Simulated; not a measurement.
# BrAu2Pr, PBE: a self-consistent calculation at fixed positions

Program: an electronic-structure code (development build), plane waves with its own PAW datasets. The cell is a known structure type with other elements put in, then strained and with its atoms displaced. It was generated, and needn't be a real material.

## Input

Lengths are in Å, energies in eV and positions fractional. Keys for the starting density, mixing and convergence are left out.

```yaml
crystal:
  lattice:
    - [-0.019075, 3.501763, 3.704231]
    - [3.653731, 0.086484, 3.598672]
    - [3.726948, 3.469422, 0.013266]
  atoms:
    - { symbol: Br, position: [0.99463, 0.999341, 0.010562] }
    - { symbol: Au, position: [0.230529, 0.290142, 0.254632] }
    - { symbol: Au, position: [0.765661, 0.754738, 0.726986] }
    - { symbol: Pr, position: [0.513236, 0.481772, 0.508147] }
kpoints:
  mp_grid: { grid: [4, 5, 4], shift: [0.0, 0.5, 0.5] }
magnetization:
  spin_polarized: false
scf:
  occupations: { method: fermi_dirac }
  lower_state_search: "off"
hamiltonian:
  pseudopotentials: { kind: paw }
  xc: pbe
basis:
  ecutwfc: 420
```

## Result

- Free energy: -36017.8241 eV per cell, -9004.4560 eV per atom (its zero depends on the PAW datasets)
- Energy extrapolated to zero smearing: -36017.5606 eV per cell
- Valence electrons: 58
- k-points at the start of the run: 40
- Spin: not polarised

Electrons near each atom are the smooth valence density's integral over a sphere (radii in Å: Br 1.40, Au 1.40, Pr 1.40). The spheres may overlap, only waves up to 11 Å⁻¹ are summed, and the values aren't ionic charges.

| Atom | Electrons |
|---|---|
| Br 1 | 6.04 |
| Au 2 | 17.84 |
| Au 3 | 17.84 |
| Pr 4 | 10.37 |

Long-wave Fourier components of the smooth valence density, as its integral over the cell times exp(-iG·r), in electrons:

| h k l | d, Å | Re | Im |
|---|---|---|---|
| 1 0 0 | 4.205 | -0.39 | 0.86 |
| 1 1 1 | 4.181 | -1.07 | -0.15 |
| 0 0 1 | 4.152 | -6.14 | -0.02 |
| 0 1 0 | 4.044 | -6.60 | -0.43 |
| 0 1 1 | 3.699 | -15.8 | 2.47 |
| 1 1 0 | 3.642 | -16.1 | 3.86 |
| 1 0 1 | 3.441 | -16.0 | -2.83 |
| 1 0 -1 | 2.629 | 26.9 | -0.85 |
| 1 2 1 | 2.563 | 25.5 | -3.78 |
| 2 1 1 | 2.545 | 26.0 | -1.61 |
| 1 1 2 | 2.539 | 25.7 | -0.76 |
| 1 -1 0 | 2.499 | 24.7 | 2.13 |
| 0 1 -1 | 2.460 | 24.4 | -2.97 |
| 0 1 2 | 2.230 | 2.70 | -0.33 |

This state isn't known to be the ground state.
